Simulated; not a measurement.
# Ba4Ti2O6, LDA +U: a self-consistent calculation at fixed positions

Program: an electronic-structure code (development build), plane waves with its own PAW datasets. The cell is a known structure type with other elements put in, at an estimated volume. It was generated, and needn't be a real material.

## Input

Lengths are in Å, energies in eV and positions fractional. Keys for the starting density, mixing and convergence are left out.

```yaml
crystal:
  lattice:
    - [6.72926316, 2.05889722, 1.93586861]
    - [0.0, -4.11779444, 0.0]
    - [-6.72926316, -2.05889722, 5.80760381]
  symmetry: { detect: false, time_reversal: true }
  atoms:
    - { symbol: Ba, position: [0.03085, 0.3539, 0.32305] }
    - { symbol: Ba, position: [0.53085, 0.3539, 0.82305] }
    - { symbol: Ba, position: [0.46915, 0.6461, 0.17695] }
    - { symbol: Ba, position: [0.96915, 0.6461, 0.67695] }
    - { symbol: Ti, position: [0.0, 0.0, 0.0], spin: 1.0 }
    - { symbol: Ti, position: [0.5, 0.0, 0.5], spin: 1.0 }
    - { symbol: O, position: [0.0, 0.5, 0.0] }
    - { symbol: O, position: [0.5, 0.5, 0.5] }
    - { symbol: O, position: [0.22785, 0.1519, 0.92405] }
    - { symbol: O, position: [0.72785, 0.1519, 0.42405] }
    - { symbol: O, position: [0.27215, 0.8481, 0.57595] }
    - { symbol: O, position: [0.77215, 0.8481, 0.07595] }
kpoints:
  mp_grid: { grid: [3, 5, 3], shift: [0.5, 0.5, 0.5] }
magnetization:
  spin_polarized: true
scf:
  occupations: { method: fermi_dirac }
  lower_state_search: standard
hamiltonian:
  pseudopotentials: { kind: paw }
  xc: lda
  hubbard:
    projectors: all-electron-ortho-atomic
    sites:
      - { species: Ti, l: d, u_eff: 2.13 }
      - { species: O, l: p, u_eff: 0.0 }
    v: [{ species: [Ti, O], l: [d, p], v: 1.09, r_cut: 2.453 }]
basis:
  ecutwfc: 420
```

## Result

- Free energy: -31366.0441 eV per cell, -2613.8370 eV per atom (its zero depends on the PAW datasets)
- Energy extrapolated to zero smearing: -31366.0037 eV per cell
- Valence electrons: 100
- k-points at the start of the run: 23
- Spin: collinear
- Total spin moment of the cell: about 0.0 μB

Electrons near each atom are the smooth valence density's integral over a sphere (radii in Å: Ba 1.40, Ti 1.40, O 0.95). The spheres may overlap, only waves up to 11 Å⁻¹ are summed, and the values aren't ionic charges. The spin moments are the program's own, from other spheres that don't overlap.

| Atom | Electrons | Spin moment, μB |
|---|---|---|
| Ba 1 | 7.43 | 0.00 |
| Ba 2 | 7.43 | 0.00 |
| Ba 3 | 7.43 | 0.00 |
| Ba 4 | 7.43 | 0.00 |
| Ti 5 | 11.19 | 0.28 |
| Ti 6 | 11.19 | -0.28 |
| O 7 | 5.64 | -0.03 |
| O 8 | 5.64 | 0.03 |
| O 9 | 5.59 | -0.01 |
| O 10 | 5.59 | 0.01 |
| O 11 | 5.59 | 0.01 |
| O 12 | 5.59 | -0.01 |

Long-wave Fourier components of the smooth valence density, as its integral over the cell times exp(-iG·r), in electrons:

| h k l | d, Å | Re | Im |
|---|---|---|---|
| 1 0 -1 | 6.729 | 17.0 | 0.00 |
| 0 1 0 | 3.938 | 6.62 | 0.00 |
| 1 -1 -1 | 3.938 | 6.62 | 0.00 |
| 1 0 1 | 3.721 | 26.6 | 0.00 |
| 0 0 2 | 3.721 | 26.6 | 0.00 |
| 2 0 -2 | 3.365 | -4.20 | 0.00 |
| 1 1 -1 | 3.034 | 1.13 | 0.00 |
| 2 -1 -2 | 3.034 | 1.13 | 0.00 |
| 2 0 0 | 2.931 | 17.9 | 0.00 |
| 1 0 -3 | 2.931 | 17.9 | 0.00 |
| 0 1 2 | 2.821 | 34.6 | 0.00 |
| 1 -1 1 | 2.821 | 34.6 | 0.00 |
| 1 1 1 | 2.601 | -3.66 | 0.00 |
| 2 -1 0 | 2.601 | -3.66 | 0.00 |

This state isn't known to be the ground state.
